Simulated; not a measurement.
# As8Pr4Ag4, PBE: a self-consistent calculation at fixed positions

Program: an electronic-structure code (development build), plane waves with its own PAW datasets. The cell is a slab in vacuum. It was generated, and needn't be a real material.

## Input

Lengths are in Å, energies in eV and positions fractional. Keys for the starting density, mixing and convergence are left out.

```yaml
crystal:
  lattice:
    - [20.789117, 0.0, 0.0]
    - [-0.115005, -4.021063, 0.0]
    - [0.0, 0.0, 13.864379]
  atoms:
    - { symbol: As, position: [0.995391, 0.223775, 0.079811] }
    - { symbol: As, position: [0.500633, 0.74291, 0.228177] }
    - { symbol: As, position: [0.496763, 0.323629, 0.074054] }
    - { symbol: As, position: [0.991954, 0.784998, 0.220623] }
    - { symbol: Pr, position: [0.125356, 0.699988, 0.086063] }
    - { symbol: Pr, position: [0.389198, 0.261472, 0.225991] }
    - { symbol: Pr, position: [0.613153, 0.802864, 0.074238] }
    - { symbol: Pr, position: [0.875036, 0.2814, 0.216876] }
    - { symbol: Ag, position: [0.252673, 0.216015, 0.078414] }
    - { symbol: Ag, position: [0.245441, 0.679028, 0.215334] }
    - { symbol: Ag, position: [0.750276, 0.280815, 0.083906] }
    - { symbol: Ag, position: [0.751671, 0.786832, 0.21812] }
    - { symbol: As, position: [0.338223, 0.713669, 0.068981] }
    - { symbol: As, position: [0.157824, 0.253874, 0.207294] }
    - { symbol: As, position: [0.834385, 0.753078, 0.067473] }
    - { symbol: As, position: [0.650439, 0.316915, 0.209996] }
kpoints:
  mp_grid: { grid: [1, 5, 1], shift: [0.0, 0.0, 0.0] }
magnetization:
  spin_polarized: false
scf:
  occupations: { method: fermi_dirac }
  lower_state_search: "off"
hamiltonian:
  pseudopotentials: { kind: paw }
  xc: pbe
basis:
  ecutwfc: 420
```

## Result

- Free energy: -96947.6301 eV per cell, -6059.2269 eV per atom (its zero depends on the PAW datasets)
- Energy extrapolated to zero smearing: -96946.6549 eV per cell
- Valence electrons: 248
- k-points at the start of the run: 3
- Spin: not polarised

Electrons near each atom are the smooth valence density's integral over a sphere (radii in Å: As 1.40, Pr 1.40, Ag 1.40). The spheres may overlap, only waves up to 11 Å⁻¹ are summed, and the values aren't ionic charges.

| Atom | Electrons |
|---|---|
| As 1 | 13.78 |
| As 2 | 13.84 |
| As 3 | 13.82 |
| As 4 | 13.82 |
| Pr 5 | 10.52 |
| Pr 6 | 10.39 |
| Pr 7 | 10.43 |
| Pr 8 | 10.41 |
| Ag 9 | 18.13 |
| Ag 10 | 18.14 |
| Ag 11 | 18.14 |
| Ag 12 | 18.07 |
| As 13 | 13.87 |
| As 14 | 14.23 |
| As 15 | 13.96 |
| As 16 | 13.96 |

Long-wave Fourier components of the smooth valence density, as its integral over the cell times exp(-iG·r), in electrons:

| h k l | d, Å | Re | Im |
|---|---|---|---|
| 1 0 0 | 20.781 | -1.88 | 0.87 |
| 0 0 1 | 13.864 | 131 | -174 |
| 1 0 1 | 11.533 | 0.55 | 0.23 |
| 1 0 -1 | 11.533 | -1.42 | -0.58 |
| 2 0 0 | 10.390 | -35.4 | 1.29 |
| 2 0 1 | 8.315 | -24.7 | 26.8 |
| 2 0 -1 | 8.315 | -19.3 | -21.2 |
| 0 0 2 | 6.932 | -38.8 | -136 |
| 3 0 0 | 6.927 | -6.25 | 3.19 |
| 1 0 2 | 6.576 | -1.15 | -3.51 |
| 1 0 -2 | 6.576 | -0.88 | 0.95 |
| 3 0 1 | 6.197 | -0.44 | 7.67 |
| 3 0 -1 | 6.197 | -3.56 | -2.64 |
| 2 0 2 | 5.767 | -0.12 | 33.3 |

This state isn't known to be the ground state.
